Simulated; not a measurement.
# BiAgCs2Br6, ωPBEh: a self-consistent calculation at fixed positions

Program: an electronic-structure code (development build), plane waves with its own PAW datasets. The cell is strained, with displaced atoms. It was generated, and needn't be a real material.

## Input

Lengths are in Å, energies in eV and positions fractional. Keys for the starting density, mixing and convergence are left out.

```yaml
crystal:
  lattice:
    - [0.018143, 5.571465, 5.530058]
    - [5.609482, -0.02355, 5.571751]
    - [5.602707, 5.606384, -0.016775]
  atoms:
    - { symbol: Bi, position: [0.942218, 0.055413, 0.953018] }
    - { symbol: Ag, position: [0.514399, 0.485586, 0.519144] }
    - { symbol: Cs, position: [0.327594, 0.241859, 0.251571] }
    - { symbol: Cs, position: [0.758161, 0.781316, 0.737921] }
    - { symbol: Br, position: [0.214595, 0.757566, 0.237341] }
    - { symbol: Br, position: [0.24522, 0.75356, 0.719203] }
    - { symbol: Br, position: [0.764681, 0.236251, 0.740713] }
    - { symbol: Br, position: [0.742204, 0.217911, 0.278139] }
    - { symbol: Br, position: [0.316198, 0.208661, 0.72995] }
    - { symbol: Br, position: [0.763968, 0.709917, 0.232012] }
kpoints:
  mp_grid: { grid: [2, 2, 2], shift: [0, 0, 0] }
magnetization:
  spin_polarized: false
scf:
  occupations: { method: fermi_dirac, width: 0.0333 }
hamiltonian:
  pseudopotentials: { kind: paw }
  xc: wpbeh
basis:
  ecutwfc: 420
```

## Result

The hybrid ran on the mesh above. Its free energy and density were then corrected to a 3×3×3 mesh, by adding the change that a PBE run showed between the two meshes.

- Free energy: -48038.2895 eV per cell, -4803.8290 eV per atom (its zero depends on the PAW datasets)
- Valence electrons: 94
- k-points at the start of the run: 8
- Spin: not polarised

Electrons near each atom are the smooth valence density's integral over a sphere (radii in Å: Bi 1.40, Ag 1.40, Cs 1.40, Br 1.40). The spheres may overlap, only waves up to 11 Å⁻¹ are summed, and the values aren't ionic charges.

| Atom | Electrons |
|---|---|
| Bi 1 | 12.87 |
| Ag 2 | 18.00 |
| Cs 3 | 6.68 |
| Cs 4 | 6.68 |
| Br 5 | 6.08 |
| Br 6 | 6.10 |
| Br 7 | 6.48 |
| Br 8 | 6.11 |
| Br 9 | 6.10 |
| Br 10 | 6.09 |

Long-wave Fourier components of the smooth valence density, as its integral over the cell times exp(-iG·r), in electrons:

| h k l | d, Å | Re | Im |
|---|---|---|---|
| 0 1 0 | 6.478 | -1.46 | -5.40 |
| 0 0 1 | 6.467 | -7.72 | 5.36 |
| 1 1 1 | 6.441 | -4.68 | 4.87 |
| 1 0 0 | 6.413 | -8.33 | 6.95 |
| 1 0 1 | 5.601 | 24.9 | 4.19 |
| 0 1 1 | 5.597 | 26.3 | 3.32 |
| 1 1 0 | 5.559 | 27.6 | 6.69 |
| 0 1 -1 | 3.966 | 22.6 | -3.89 |
| 1 1 2 | 3.963 | 22.8 | -1.48 |
| 1 -1 0 | 3.955 | 21.1 | -2.00 |
| 1 2 1 | 3.953 | 25.4 | -7.84 |
| 1 0 -1 | 3.935 | 25.3 | 1.21 |
| 2 1 1 | 3.925 | 21.5 | -0.92 |
| 1 0 2 | 3.385 | -8.34 | 10.8 |

This state isn't known to be the ground state.
